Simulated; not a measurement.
# Bi4O6, r2SCAN: a self-consistent calculation at fixed positions

Program: an electronic-structure code (development build), plane waves with its own PAW datasets. The cell is strained, with displaced atoms. It was generated, and needn't be a real material.

## Input

Lengths are in Å, energies in eV and positions fractional. Keys for the starting density, mixing and convergence are left out.

```yaml
crystal:
  lattice:
    - [5.490248, -0.019828, -0.017712]
    - [-0.019828, 5.833486, 0.096717]
    - [-0.017712, 0.096717, 5.455623]
  atoms:
    - { symbol: Bi, position: [0.542206, 0.450805, 0.478474] }
    - { symbol: Bi, position: [0.44624, 0.011685, 0.985757] }
    - { symbol: Bi, position: [0.997568, 0.992649, 0.531635] }
    - { symbol: Bi, position: [0.994817, 0.505006, 0.010869] }
    - { symbol: O, position: [0.216299, 0.756066, 0.738061] }
    - { symbol: O, position: [0.256043, 0.769167, 0.259082] }
    - { symbol: O, position: [0.769423, 0.219998, 0.736048] }
    - { symbol: O, position: [0.247535, 0.253377, 0.74158] }
    - { symbol: O, position: [0.758144, 0.289688, 0.25321] }
    - { symbol: O, position: [0.771649, 0.759487, 0.243474] }
kpoints:
  mp_grid: { grid: [4, 3, 4], shift: [0.5, 0.5, 0.0] }
magnetization:
  spin_polarized: false
scf:
  occupations: { method: fermi_dirac }
  lower_state_search: "off"
hamiltonian:
  pseudopotentials: { kind: paw }
  xc: r2scan
basis:
  ecutwfc: 500
```

## Result

- Free energy: -53047.6494 eV per cell, -5304.7649 eV per atom (its zero depends on the PAW datasets)
- Energy extrapolated to zero smearing: -53047.5872 eV per cell
- Valence electrons: 96
- k-points at the start of the run: 24
- Spin: not polarised

Electrons near each atom are the smooth valence density's integral over a sphere (radii in Å: Bi 1.40, O 0.95). The spheres may overlap, only waves up to 11 Å⁻¹ are summed, and the values aren't ionic charges.

| Atom | Electrons |
|---|---|
| Bi 1 | 12.79 |
| Bi 2 | 12.62 |
| Bi 3 | 12.71 |
| Bi 4 | 12.58 |
| O 5 | 5.65 |
| O 6 | 5.58 |
| O 7 | 5.67 |
| O 8 | 5.66 |
| O 9 | 5.76 |
| O 10 | 5.57 |

Long-wave Fourier components of the smooth valence density, as the integral over the cell of the density times exp(-iG·r), in electrons:

| h k l | d, Å | Re | Im |
|---|---|---|---|
| 0 1 0 | 5.831 | 1.32 | -3.33 |
| 1 0 0 | 5.490 | 3.86 | -0.26 |
| 0 0 1 | 5.453 | -1.16 | 0.87 |
| 0 1 1 | 4.053 | 9.85 | 8.63 |
| 1 -1 0 | 4.011 | -10.8 | -11.6 |
| 1 1 0 | 3.983 | 10.6 | -1.57 |
| 0 1 -1 | 3.916 | -10.6 | -3.64 |
| 1 0 -1 | 3.881 | -10.7 | -7.62 |
| 1 0 1 | 3.857 | 11.2 | -2.19 |
| 1 -1 -1 | 3.275 | -28.3 | -0.09 |
| 1 1 1 | 3.246 | -36.7 | -2.55 |
| 1 -1 1 | 3.188 | -32.4 | 1.66 |
| 1 1 -1 | 3.188 | -31.6 | -3.38 |
| 0 2 0 | 2.915 | 3.22 | 6.08 |

This state isn't known to be the ground state.
